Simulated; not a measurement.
# CoZrCl6, r2SCAN +U with spin-orbit coupling: a self-consistent calculation at fixed positions

Program: an electronic-structure code (development build), plane waves with its own PAW datasets. The cell is a known structure type with other elements put in, at an estimated volume. It was generated, and needn't be a real material.

## Input

Lengths are in Å, energies in eV and positions fractional. Keys for the starting density, mixing and convergence are left out.

```yaml
crystal:
  lattice:
    - [0.0, 5.110241, 5.110241]
    - [5.110241, 0.0, 5.110241]
    - [5.110241, 5.110241, 0.0]
  atoms:
    - { symbol: Co, position: [0.0, 0.0, 0.0], spin: 3, spin_axis: [0.70711, 0.70711, 0.0] }
    - { symbol: Zr, position: [0.5, 0.5, 0.5] }
    - { symbol: Cl, position: [0.748, 0.252, 0.252] }
    - { symbol: Cl, position: [0.252, 0.748, 0.252] }
    - { symbol: Cl, position: [0.252, 0.748, 0.748] }
    - { symbol: Cl, position: [0.748, 0.252, 0.748] }
    - { symbol: Cl, position: [0.252, 0.252, 0.748] }
    - { symbol: Cl, position: [0.748, 0.748, 0.252] }
kpoints:
  mp_grid: { grid: [3, 3, 3], shift: [0.0, 0.0, 0.0] }
magnetization:
  noncollinear: true
  spin_orbit: true
scf:
  occupations: { method: gaussian, width: 0.0291 }
hamiltonian:
  pseudopotentials: { kind: paw_fr }
  xc: r2scan
  hubbard:
    projectors: all-electron-ortho-atomic
    sites: [{ species: Co, l: d, u_eff: 6.77 }]
basis:
  ecutwfc: 500
```

## Result

- Free energy: -15830.4617 eV per cell, -1978.8077 eV per atom (its zero depends on the PAW datasets)
- Energy extrapolated to zero smearing: -15830.4617 eV per cell
- Valence electrons: 71
- k-points at the start of the run: 8
- Spin: spinor wavefunctions
- Total spin moment of the cell: about (2.1, 2.1, 0.0) μB

Electrons near each atom are the smooth valence density's integral over a sphere (radii in Å: Co 1.39, Zr 1.40, Cl 1.28). The spheres may overlap, only waves up to 11 Å⁻¹ are summed, and the values aren't ionic charges. The spin moments are the program's own, under a smooth weight round each atom that overlaps its neighbours', so an atom can show some of a neighbour's spin and they needn't add up to the total.

| Atom | Electrons | Spin moment (x, y, z), μB |
|---|---|---|
| Co 1 | 15.57 | 1.93, 1.93, 0.00 |
| Zr 2 | 9.68 | 0.01, 0.01, 0.00 |
| Cl 3 | 6.24 | 0.01, 0.01, 0.00 |
| Cl 4 | 6.24 | 0.01, 0.01, 0.00 |
| Cl 5 | 6.24 | 0.01, 0.01, 0.00 |
| Cl 6 | 6.24 | 0.01, 0.01, 0.00 |
| Cl 7 | 6.24 | 0.01, 0.01, 0.00 |
| Cl 8 | 6.24 | 0.01, 0.01, 0.00 |

Eigenvalues of the Hubbard occupation matrices (spin and orbital together):

- Co 1 3d: 0.02 0.05 0.06 1.00 1.00 1.00 1.00 1.00 1.00 1.00

Long-wave Fourier components of the smooth valence density, as its integral over the cell times exp(-iG·r), in electrons:

| h k l | d, Å | Re | Im |
|---|---|---|---|
| 0 1 0 | 5.901 | 5.36 | 0.00 |
| 1 0 0 | 5.901 | 5.36 | 0.00 |
| 0 0 1 | 5.901 | 5.36 | 0.00 |
| 1 1 1 | 5.901 | 5.36 | 0.00 |
| 0 1 1 | 5.110 | 34.3 | 0.00 |
| 1 0 1 | 5.110 | 34.3 | 0.00 |
| 1 1 0 | 5.110 | 34.3 | 0.00 |
| 1 -1 0 | 3.614 | 11.3 | 0.00 |
| 0 1 -1 | 3.614 | 11.3 | 0.00 |
| 1 0 -1 | 3.614 | 11.3 | 0.00 |
| 1 1 2 | 3.614 | 11.3 | 0.00 |
| 1 2 1 | 3.614 | 11.3 | 0.00 |
| 2 1 1 | 3.614 | 11.3 | 0.00 |
| 0 1 2 | 3.082 | 6.66 | 0.00 |

A later search on this cell and these settings reached a state 1.1 meV per atom lower, so the state above isn't the ground state.
